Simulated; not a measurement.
# SrFeO3, HSE06: a self-consistent calculation at fixed positions

Program: an electronic-structure code (development build), plane waves with its own PAW datasets. The cell is a known structure type with other elements put in, at an estimated volume. It was generated, and needn't be a real material.

## Input

Lengths are in Å, energies in eV and positions fractional. Keys for the starting density, mixing and convergence are left out.

```yaml
crystal:
  lattice:
    - [3.7692086, 0.0, 0.0]
    - [0.0, 3.7692086, 0.0]
    - [0.0, 0.0, 3.7692086]
  atoms:
    - { symbol: Sr, position: [0.0, 0.0, 0.0] }
    - { symbol: Fe, position: [0.5, 0.5, 0.5], spin: 4.0 }
    - { symbol: O, position: [0.5, 0.0, 0.5] }
    - { symbol: O, position: [0.0, 0.5, 0.5] }
    - { symbol: O, position: [0.5, 0.5, 0.0] }
kpoints:
  mp_grid: { grid: [3, 3, 3], shift: [0, 0, 0] }
magnetization:
  spin_polarized: true
scf:
  occupations: { method: gaussian, width: 0.0765 }
hamiltonian:
  pseudopotentials: { kind: paw }
  xc: hse06
basis:
  ecutwfc: 420
```

## Result

The hybrid ran on the mesh above. Its free energy and density were then corrected to a 5×5×5 mesh, by adding the change that a PBE run showed between the two meshes.

- Free energy: -9730.0287 eV per cell, -1946.0057 eV per atom (its zero depends on the PAW datasets)
- Valence electrons: 44
- k-points at the start of the run: 4
- Spin: collinear
- Total spin moment of the cell: about 3.5 μB

Electrons near each atom are the smooth valence density's integral over a sphere (radii in Å: Sr 1.40, Fe 1.40, O 0.95). The spheres may overlap, only waves up to 11 Å⁻¹ are summed, and the values aren't ionic charges. The spin moments are the program's own, from other spheres that don't overlap.

| Atom | Electrons | Spin moment, μB |
|---|---|---|
| Sr 1 | 8.11 | 0.00 |
| Fe 2 | 16.95 | 3.43 |
| O 3 | 5.76 | 0.05 |
| O 4 | 5.76 | 0.05 |
| O 5 | 5.76 | 0.05 |

Long-wave Fourier components of the smooth valence density, as its integral over the cell times exp(-iG·r), in electrons:

| h k l | d, Å | Re | Im |
|---|---|---|---|
| 0 0 1 | 3.769 | -11.5 | 0.00 |
| 0 1 0 | 3.769 | -11.5 | 0.00 |
| 1 0 0 | 3.769 | -11.5 | 0.00 |
| 0 1 1 | 2.665 | 10.1 | 0.00 |
| 0 1 -1 | 2.665 | 10.1 | 0.00 |
| 1 0 1 | 2.665 | 10.1 | 0.00 |
| 1 0 -1 | 2.665 | 10.1 | 0.00 |
| 1 1 0 | 2.665 | 10.1 | 0.00 |
| 1 -1 0 | 2.665 | 10.1 | 0.00 |
| 1 1 1 | 2.176 | 4.05 | 0.00 |
| 1 1 -1 | 2.176 | 4.05 | 0.00 |
| 1 -1 1 | 2.176 | 4.05 | 0.00 |
| 1 -1 -1 | 2.176 | 4.05 | 0.00 |
| 0 0 2 | 1.885 | 18.1 | 0.00 |

This state isn't known to be the ground state. A hybrid can settle in a wrong state on a partly filled d or f shell, so these values are doubtful.
